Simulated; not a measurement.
# As2Si2O, PBE: a self-consistent calculation at fixed positions

Program: an electronic-structure code (development build), plane waves with its own PAW datasets. The system is an isolated atom, molecule or cluster in a periodic box.

## Input

Lengths are in Å, energies in eV and positions fractional. Keys for the starting density, mixing and convergence are left out.

```yaml
crystal:
  lattice:
    - [12.234158, 0.0, 0.0]
    - [0.0, 12.612291, 0.0]
    - [0.0, 0.0, 12.010839]
  atoms:
    - { symbol: As, position: [0.62216213, 0.471852596, 0.588904931] }
    - { symbol: Si, position: [0.445400257, 0.478395699, 0.384863061] }
    - { symbol: O, position: [0.455042866, 0.485763609, 0.529207991] }
    - { symbol: As, position: [0.37783787, 0.366509804, 0.615136939] }
    - { symbol: Si, position: [0.420787029, 0.633490196, 0.60653279] }
kpoints:
  mp_grid: { grid: [1, 1, 1], shift: [0.0, 0.0, 0.0] }
magnetization:
  spin_polarized: false
scf:
  occupations: { method: fermi_dirac, width: 0.0611 }
  lower_state_search: "off"
hamiltonian:
  pseudopotentials: { kind: paw }
  xc: pbe
basis:
  ecutwfc: 420
```

## Result

- Free energy: -11541.0385 eV per cell, -2308.2077 eV per atom (its zero depends on the PAW datasets)
- Energy extrapolated to zero smearing: -11540.9747 eV per cell
- Valence electrons: 44
- k-points at the start of the run: 1
- Spin: not polarised

Electrons near each atom are the smooth valence density's integral over a sphere (radii in Å: As 1.40, Si 1.40, O 0.95). The spheres may overlap, only waves up to 11 Å⁻¹ are summed, and the values aren't ionic charges.

| Atom | Electrons |
|---|---|
| As 1 | 13.55 |
| Si 2 | 3.29 |
| O 3 | 5.71 |
| As 4 | 13.64 |
| Si 5 | 2.64 |

Long-wave Fourier components of the smooth valence density, as its integral over the cell times exp(-iG·r), in electrons:

| h k l | d, Å | Re | Im |
|---|---|---|---|
| 0 1 0 | 12.612 | -36.1 | -11.7 |
| 1 0 0 | 12.234 | -33.3 | -4.54 |
| 0 0 1 | 12.011 | -34.6 | 18.3 |
| 1 1 0 | 8.781 | 22.7 | 8.85 |
| 1 -1 0 | 8.781 | 32.3 | -7.42 |
| 0 1 1 | 8.698 | 35.3 | -5.06 |
| 0 1 -1 | 8.698 | 22.2 | 22.9 |
| 1 0 1 | 8.571 | 28.2 | -10.3 |
| 1 0 -1 | 8.571 | 24.5 | 15.6 |
| 1 1 1 | 7.089 | -22.7 | 0.75 |
| 1 1 -1 | 7.089 | -14.7 | -12.9 |
| 1 -1 1 | 7.089 | -20.6 | 19.2 |
| 1 -1 -1 | 7.089 | -30.3 | -6.59 |
| 0 2 0 | 6.306 | 19.1 | 16.8 |

This state isn't known to be the ground state.
